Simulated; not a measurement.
# Pb2I2F2, PBE: a self-consistent calculation at fixed positions

Program: an electronic-structure code (development build), plane waves with its own PAW datasets. The cell matches entry 2200401 of the Crystallography Open Database, at 1.032 times its volume per atom.

## Input

Lengths are in Å, energies in eV and positions fractional. Keys for the starting density, mixing and convergence are left out.

```yaml
crystal:
  lattice:
    - [4.282662, 0.0, 0.0]
    - [0.0, 4.282662, 0.0]
    - [0.0, 0.0, 8.893998]
  atoms:
    - { symbol: Pb, position: [0.25, 0.25, 0.16392] }
    - { symbol: Pb, position: [0.75, 0.75, 0.83608] }
    - { symbol: I, position: [0.25, 0.25, 0.66297] }
    - { symbol: I, position: [0.75, 0.75, 0.33703] }
    - { symbol: F, position: [0.75, 0.25, 0.0] }
    - { symbol: F, position: [0.25, 0.75, 0.0] }
kpoints:
  mp_grid: { grid: [4, 4, 2], shift: [0.5, 0.5, 0.0] }
magnetization:
  spin_polarized: false
scf:
  occupations: { method: fermi_dirac }
  lower_state_search: "off"
hamiltonian:
  pseudopotentials: { kind: paw }
  xc: pbe
basis:
  ecutwfc: 420
```

## Result

- Free energy: -40458.8049 eV per cell, -6743.1341 eV per atom (its zero depends on the PAW datasets)
- Energy extrapolated to zero smearing: -40458.8049 eV per cell
- Valence electrons: 76
- k-points at the start of the run: 6
- Spin: not polarised

Electrons near each atom are the smooth valence density's integral over a sphere (radii in Å: Pb 1.40, I 1.40, F 0.96). The spheres may overlap, only waves up to 11 Å⁻¹ are summed, and the values aren't ionic charges.

| Atom | Electrons |
|---|---|
| Pb 1 | 11.74 |
| Pb 2 | 11.74 |
| I 3 | 15.09 |
| I 4 | 15.09 |
| F 5 | 6.66 |
| F 6 | 6.66 |

Long-wave Fourier components of the smooth valence density, as its integral over the cell times exp(-iG·r), in electrons:

| h k l | d, Å | Re | Im |
|---|---|---|---|
| 0 0 1 | 8.894 | 10.2 | 0.00 |
| 0 0 2 | 4.447 | -8.91 | 0.00 |
| 0 1 1 | 3.859 | 5.15 | 0.00 |
| 0 1 -1 | 3.859 | -5.15 | 0.00 |
| 1 0 1 | 3.859 | 5.15 | 0.00 |
| 1 0 -1 | 3.859 | -5.15 | 0.00 |
| 0 1 2 | 3.085 | -31.9 | 0.00 |
| 0 1 -2 | 3.085 | 31.9 | 0.00 |
| 1 0 2 | 3.085 | -31.9 | 0.00 |
| 1 0 -2 | 3.085 | 31.9 | 0.00 |
| 1 1 0 | 3.028 | -24.3 | 0.00 |
| 1 -1 0 | 3.028 | 24.3 | 0.00 |
| 0 0 3 | 2.965 | 16.1 | 0.00 |
| 1 1 1 | 2.867 | 13.5 | 0.00 |

This state isn't known to be the ground state.
